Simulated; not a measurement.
# Hg4Sr4, PBE: a self-consistent calculation at fixed positions

Program: an electronic-structure code (development build), plane waves with its own PAW datasets. The cell is strained, with displaced atoms. It was generated, and needn't be a real material.

## Input

Lengths are in Å, energies in eV and positions fractional. Keys for the starting density, mixing and convergence are left out.

```yaml
crystal:
  lattice:
    - [7.949488, 3.97399, -0.001906]
    - [-0.006719, 7.961418, 0.005788]
    - [-0.0024, 0.002894, 3.982963]
  atoms:
    - { symbol: Hg, position: [0.966598, 0.032831, 0.962015] }
    - { symbol: Hg, position: [0.936826, 0.517289, 0.977517] }
    - { symbol: Hg, position: [0.476327, 0.218709, 0.0126] }
    - { symbol: Hg, position: [0.516069, 0.686831, 0.840422] }
    - { symbol: Sr, position: [0.247413, 0.100641, 0.554261] }
    - { symbol: Sr, position: [0.242763, 0.637847, 0.433934] }
    - { symbol: Sr, position: [0.755502, 0.331855, 0.583542] }
    - { symbol: Sr, position: [0.784368, 0.882373, 0.441507] }
kpoints:
  mp_grid: { grid: [3, 3, 5], shift: [0.5, 0.0, 0.0] }
magnetization:
  spin_polarized: false
scf:
  occupations: { method: fermi_dirac, width: 0.069 }
  lower_state_search: "off"
hamiltonian:
  pseudopotentials: { kind: paw }
  xc: pbe
basis:
  ecutwfc: 420
```

## Result

- Free energy: -69433.2946 eV per cell, -8679.1618 eV per atom (its zero depends on the PAW datasets)
- Energy extrapolated to zero smearing: -69433.2593 eV per cell
- Valence electrons: 120
- k-points at the start of the run: 23
- Spin: not polarised

Electrons near each atom are the smooth valence density's integral over a sphere (radii in Å: Hg 1.40, Sr 1.40). The spheres may overlap, only waves up to 11 Å⁻¹ are summed, and the values aren't ionic charges.

| Atom | Electrons |
|---|---|
| Hg 1 | 18.71 |
| Hg 2 | 18.58 |
| Hg 3 | 18.58 |
| Hg 4 | 18.61 |
| Sr 5 | 8.03 |
| Sr 6 | 8.02 |
| Sr 7 | 8.18 |
| Sr 8 | 8.08 |

Long-wave Fourier components of the smooth valence density, as its integral over the cell times exp(-iG·r), in electrons:

| h k l | d, Å | Re | Im |
|---|---|---|---|
| 1 0 0 | 7.953 | 1.14 | 10.0 |
| 0 1 0 | 7.124 | -0.37 | -3.08 |
| 1 1 0 | 7.115 | 4.16 | -3.66 |
| 1 -1 0 | 4.416 | 5.78 | -3.64 |
| 2 1 0 | 4.410 | 4.31 | -2.45 |
| 0 0 1 | 3.983 | 30.8 | 17.8 |
| 1 2 0 | 3.981 | 31.5 | 14.8 |
| 2 0 0 | 3.976 | 30.1 | 20.6 |
| 1 0 -1 | 3.563 | 7.35 | 13.4 |
| 0 2 0 | 3.562 | 2.24 | -24.8 |
| 1 0 1 | 3.560 | -0.73 | 1.31 |
| 2 2 0 | 3.557 | 1.74 | -8.19 |
| 0 1 1 | 3.479 | -8.11 | -11.5 |
| 1 1 1 | 3.477 | 14.5 | 6.89 |

This state isn't known to be the ground state.
